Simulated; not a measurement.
# Br4Be2, a composed functional: a self-consistent calculation at fixed positions

Program: an electronic-structure code (development build), plane waves with its own PAW datasets. The cell is strained, with displaced atoms. It was generated, and needn't be a real material.

## Input

Lengths are in Å, energies in eV and positions fractional. Keys for the starting density, mixing and convergence are left out.

```yaml
crystal:
  lattice:
    - [-0.000174, -0.002453, 5.621577]
    - [5.647046, 0.000605, -0.000175]
    - [2.824176, 5.276071, -2.813178]
  atoms:
    - { symbol: Br, position: [0.162036, 0.134529, 0.245752] }
    - { symbol: Br, position: [0.914225, 0.893969, 0.762518] }
    - { symbol: Br, position: [0.382908, 0.351423, 0.7238] }
    - { symbol: Br, position: [0.605538, 0.663041, 0.252122] }
    - { symbol: Be, position: [0.2395, 0.986159, 0.012122] }
    - { symbol: Be, position: [0.743643, 0.021757, 0.992809] }
kpoints:
  mp_grid: { grid: [2, 2, 2], shift: [0, 0, 0] }
magnetization:
  spin_polarized: false
scf:
  occupations: { method: gaussian, width: 0.2385 }
hamiltonian:
  pseudopotentials: { kind: paw }
  xc: { exchange: pbesol, correlation: pbesol, exx: { coeff: 0.106 } }
basis:
  ecutwfc: 420
```

## Result

The hybrid ran on the mesh above. Its free energy and density were then corrected to a 4×4×4 mesh, by adding the change that a PBEsol run showed between the two meshes.

- Free energy: -11158.2438 eV per cell, -1859.7073 eV per atom (its zero depends on the PAW datasets)
- Valence electrons: 32
- k-points at the start of the run: 8
- Spin: not polarised

Electrons near each atom are the smooth valence density's integral over a sphere (radii in Å: Br 1.40, Be 1.31). The spheres may overlap, only waves up to 11 Å⁻¹ are summed, and the values aren't ionic charges.

| Atom | Electrons |
|---|---|
| Br 1 | 6.07 |
| Br 2 | 6.11 |
| Br 3 | 6.09 |
| Br 4 | 6.10 |
| Be 5 | 2.00 |
| Be 6 | 1.58 |

Long-wave Fourier components of the smooth valence density, as its integral over the cell times exp(-iG·r), in electrons:

| h k l | d, Å | Re | Im |
|---|---|---|---|
| 0 0 1 | 5.274 | 2.06 | -0.09 |
| 0 1 1 | 4.979 | 4.55 | 0.92 |
| 0 1 0 | 4.978 | 3.89 | -0.47 |
| 1 0 -1 | 4.963 | 1.67 | -1.38 |
| 1 0 0 | 4.959 | -0.75 | -2.06 |
| 1 -1 -1 | 3.984 | -2.48 | -0.16 |
| 1 1 0 | 3.984 | -0.38 | -0.19 |
| 1 -1 -2 | 3.180 | -11.8 | 0.96 |
| 1 1 -1 | 3.180 | 12.5 | -2.47 |
| 1 1 1 | 3.178 | -12.0 | 1.77 |
| 1 -1 0 | 3.178 | 12.1 | -0.53 |
| 0 1 2 | 2.985 | -1.50 | 0.89 |
| 0 1 -1 | 2.985 | 0.32 | 0.30 |
| 1 0 -2 | 2.982 | 1.54 | 0.03 |

This state isn't known to be the ground state.
